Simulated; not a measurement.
# Si4Cr2Er, PBE: a self-consistent calculation at fixed positions

Program: an electronic-structure code (development build), plane waves with its own PAW datasets. The cell is a known structure type with other elements put in, then strained and with its atoms displaced. It was generated, and needn't be a real material.

## Input

Lengths are in Å, energies in eV and positions fractional. Keys for the starting density, mixing and convergence are left out.

```yaml
crystal:
  lattice:
    - [0.040807, 0.008393, 5.359206]
    - [3.333303, -3.351032, 2.699472]
    - [3.311487, 3.370022, -2.649445]
  atoms:
    - { symbol: Si, position: [0.274341, 0.99923, 0.622257] }
    - { symbol: Si, position: [0.299057, 0.401624, 0.038916] }
    - { symbol: Si, position: [0.732594, 0.969273, 0.418747] }
    - { symbol: Si, position: [0.69741, 0.61468, 0.987735] }
    - { symbol: Cr, position: [0.750555, 0.528845, 0.514815] }
    - { symbol: Cr, position: [0.259048, 0.505563, 0.491501] }
    - { symbol: Er, position: [0.955119, 0.041241, 0.999623] }
kpoints:
  mp_grid: { grid: [4, 4, 4], shift: [0.5, 0.5, 0.0] }
magnetization:
  spin_polarized: false
scf:
  occupations: { method: fermi_dirac }
  lower_state_search: "off"
hamiltonian:
  pseudopotentials: { kind: paw }
  xc: pbe
basis:
  ecutwfc: 420
```

## Result

- Free energy: -21384.8137 eV per cell, -3054.9734 eV per atom (its zero depends on the PAW datasets)
- Energy extrapolated to zero smearing: -21384.4808 eV per cell
- Valence electrons: 66
- k-points at the start of the run: 32
- Spin: not polarised

Electrons near each atom are the smooth valence density's integral over a sphere (radii in Å: Si 1.40, Cr 1.40, Er 1.40). The spheres may overlap, only waves up to 11 Å⁻¹ are summed, and the values aren't ionic charges.

| Atom | Electrons |
|---|---|
| Si 1 | 3.29 |
| Si 2 | 3.25 |
| Si 3 | 3.33 |
| Si 4 | 3.34 |
| Cr 5 | 13.28 |
| Cr 6 | 13.32 |
| Er 7 | 20.11 |

Long-wave Fourier components of the smooth valence density, as its integral over the cell times exp(-iG·r), in electrons:

| h k l | d, Å | Re | Im |
|---|---|---|---|
| 0 0 1 | 4.741 | -4.35 | 0.61 |
| 0 1 0 | 4.715 | -4.73 | -1.46 |
| 1 1 0 | 4.202 | 14.0 | 0.54 |
| 1 0 0 | 4.198 | 14.3 | 4.89 |
| 1 1 -1 | 4.186 | 13.1 | -0.02 |
| 1 0 -1 | 4.141 | 16.3 | 4.49 |
| 0 1 -1 | 3.365 | 30.9 | -6.52 |
| 0 1 1 | 3.322 | 30.1 | -6.10 |
| 2 1 -1 | 2.679 | -1.40 | 6.96 |
| 1 0 1 | 2.634 | 12.1 | 3.69 |
| 1 1 1 | 2.625 | 16.0 | 0.00 |
| 1 2 -1 | 2.619 | 12.8 | -3.06 |
| 1 1 -2 | 2.613 | 15.1 | 0.32 |
| 1 2 0 | 2.613 | 15.4 | -3.76 |

This state isn't known to be the ground state.
